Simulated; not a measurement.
# Ba2Cu3Br2O4, PBE: a self-consistent calculation at fixed positions

Program: an electronic-structure code (development build), plane waves with its own PAW datasets. The cell matches entry 2002310 of the Crystallography Open Database, at 0.999 times its volume per atom.

## Input

Lengths are in Å, energies in eV and positions fractional. Keys for the starting density, mixing and convergence are left out.

```yaml
crystal:
  lattice:
    - [0.0, 5.5372, 0.0]
    - [5.5372, 0.0, 0.0]
    - [2.7686, 2.7686, -7.275821]
  atoms:
    - { symbol: Ba, position: [0.365, 0.365, 0.27] }
    - { symbol: Ba, position: [0.635, 0.635, 0.73] }
    - { symbol: Cu, position: [0.5, 0.0, 0.0] }
    - { symbol: Cu, position: [0.0, 0.5, 0.0] }
    - { symbol: Cu, position: [0.0, 0.0, 0.0] }
    - { symbol: Br, position: [0.75, 0.25, 0.5] }
    - { symbol: Br, position: [0.25, 0.75, 0.5] }
    - { symbol: O, position: [0.25, 0.25, 0.0] }
    - { symbol: O, position: [0.25, 0.75, 0.0] }
    - { symbol: O, position: [0.75, 0.75, 0.0] }
    - { symbol: O, position: [0.75, 0.25, 0.0] }
kpoints:
  mp_grid: { grid: [4, 4, 3], shift: [0.5, 0.5, 0.5] }
magnetization:
  spin_polarized: false
scf:
  occupations: { method: fermi_dirac }
  lower_state_search: "off"
hamiltonian:
  pseudopotentials: { kind: paw }
  xc: pbe
basis:
  ecutwfc: 420
```

## Result

- Free energy: -39616.6026 eV per cell, -3601.5093 eV per atom (its zero depends on the PAW datasets)
- Energy extrapolated to zero smearing: -39616.5411 eV per cell
- Valence electrons: 115
- k-points at the start of the run: 16
- Spin: not polarised

Electrons near each atom are the smooth valence density's integral over a sphere (radii in Å: Ba 1.40, Cu 1.40, Br 1.40, O 0.95). The spheres may overlap, only waves up to 11 Å⁻¹ are summed, and the values aren't ionic charges.

| Atom | Electrons |
|---|---|
| Ba 1 | 7.38 |
| Ba 2 | 7.38 |
| Cu 3 | 19.04 |
| Cu 4 | 19.04 |
| Cu 5 | 19.03 |
| Br 6 | 6.18 |
| Br 7 | 6.18 |
| O 8 | 5.64 |
| O 9 | 5.64 |
| O 10 | 5.64 |
| O 11 | 5.64 |

Long-wave Fourier components of the smooth valence density, as its integral over the cell times exp(-iG·r), in electrons:

| h k l | d, Å | Re | Im |
|---|---|---|---|
| 0 0 1 | 7.276 | 62.8 | 0.00 |
| 0 1 0 | 5.175 | 8.29 | 0.00 |
| 0 1 1 | 5.175 | 8.29 | 0.00 |
| 1 0 0 | 5.175 | 8.29 | 0.00 |
| 1 0 1 | 5.175 | 8.29 | 0.00 |
| 1 1 1 | 3.915 | -14.3 | 0.00 |
| 1 -1 0 | 3.915 | -14.3 | 0.00 |
| 0 1 2 | 3.649 | 23.2 | 0.00 |
| 0 1 -1 | 3.649 | 23.2 | 0.00 |
| 1 0 2 | 3.649 | 23.2 | 0.00 |
| 1 0 -1 | 3.649 | 23.2 | 0.00 |
| 0 0 2 | 3.638 | 65.3 | 0.00 |
| 1 1 0 | 3.448 | -9.11 | 0.00 |
| 1 1 2 | 3.448 | -9.11 | 0.00 |

This state isn't known to be the ground state.
